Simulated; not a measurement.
# YbSn3, a composed functional: a self-consistent calculation at fixed positions

Program: an electronic-structure code (development build), plane waves with its own PAW datasets. The cell matches entry 1541117 of the Crystallography Open Database, at 1.048 times its volume per atom.

## Input

Lengths are in Å, energies in eV and positions fractional. Keys for the starting density, mixing and convergence are left out.

```yaml
crystal:
  lattice:
    - [4.93799203, 0.0, 0.0]
    - [0.0, 4.93799203, 0.0]
    - [0.0, 0.0, 4.93799203]
  atoms:
    - { symbol: Yb, position: [0.0, 0.0, 0.0] }
    - { symbol: Sn, position: [0.0, 0.5, 0.5] }
    - { symbol: Sn, position: [0.5, 0.0, 0.5] }
    - { symbol: Sn, position: [0.5, 0.5, 0.0] }
kpoints:
  mp_grid: { grid: [4, 4, 4], shift: [0.0, 0.0, 0.0] }
magnetization:
  spin_polarized: false
scf:
  occupations: { method: methfessel_paxton, width: 0.0207 }
  lower_state_search: "off"
hamiltonian:
  pseudopotentials: { kind: paw }
  xc: { exchange: { rpbe: 0.85, b88: 0.15 }, correlation: pbe }
basis:
  ecutwfc: 420
```

## Result

- Free energy: -31915.2716 eV per cell, -7978.8179 eV per atom (its zero depends on the PAW datasets)
- Energy extrapolated to zero smearing: -31915.2716 eV per cell
- Valence electrons: 66
- k-points at the start of the run: 10
- Spin: not polarised

Electrons near each atom are the smooth valence density's integral over a sphere (radii in Å: Yb 1.40, Sn 1.40). The spheres may overlap, only waves up to 11 Å⁻¹ are summed, and the values aren't ionic charges.

| Atom | Electrons |
|---|---|
| Yb 1 | 21.94 |
| Sn 2 | 12.09 |
| Sn 3 | 12.09 |
| Sn 4 | 12.09 |

Long-wave Fourier components of the smooth valence density, as its integral over the cell times exp(-iG·r), in electrons:

| h k l | d, Å | Re | Im |
|---|---|---|---|
| 0 0 1 | 4.938 | 9.18 | 0.00 |
| 0 1 0 | 4.938 | 9.18 | 0.00 |
| 1 0 0 | 4.938 | 9.18 | 0.00 |
| 0 1 1 | 3.492 | 8.58 | 0.00 |
| 0 1 -1 | 3.492 | 8.58 | 0.00 |
| 1 0 1 | 3.492 | 8.58 | 0.00 |
| 1 0 -1 | 3.492 | 8.58 | 0.00 |
| 1 1 0 | 3.492 | 8.58 | 0.00 |
| 1 -1 0 | 3.492 | 8.58 | 0.00 |
| 1 1 1 | 2.851 | 39.1 | 0.00 |
| 1 1 -1 | 2.851 | 39.1 | 0.00 |
| 1 -1 1 | 2.851 | 39.1 | 0.00 |
| 1 -1 -1 | 2.851 | 39.1 | 0.00 |
| 0 0 2 | 2.469 | 34.6 | 0.00 |

This state isn't known to be the ground state.
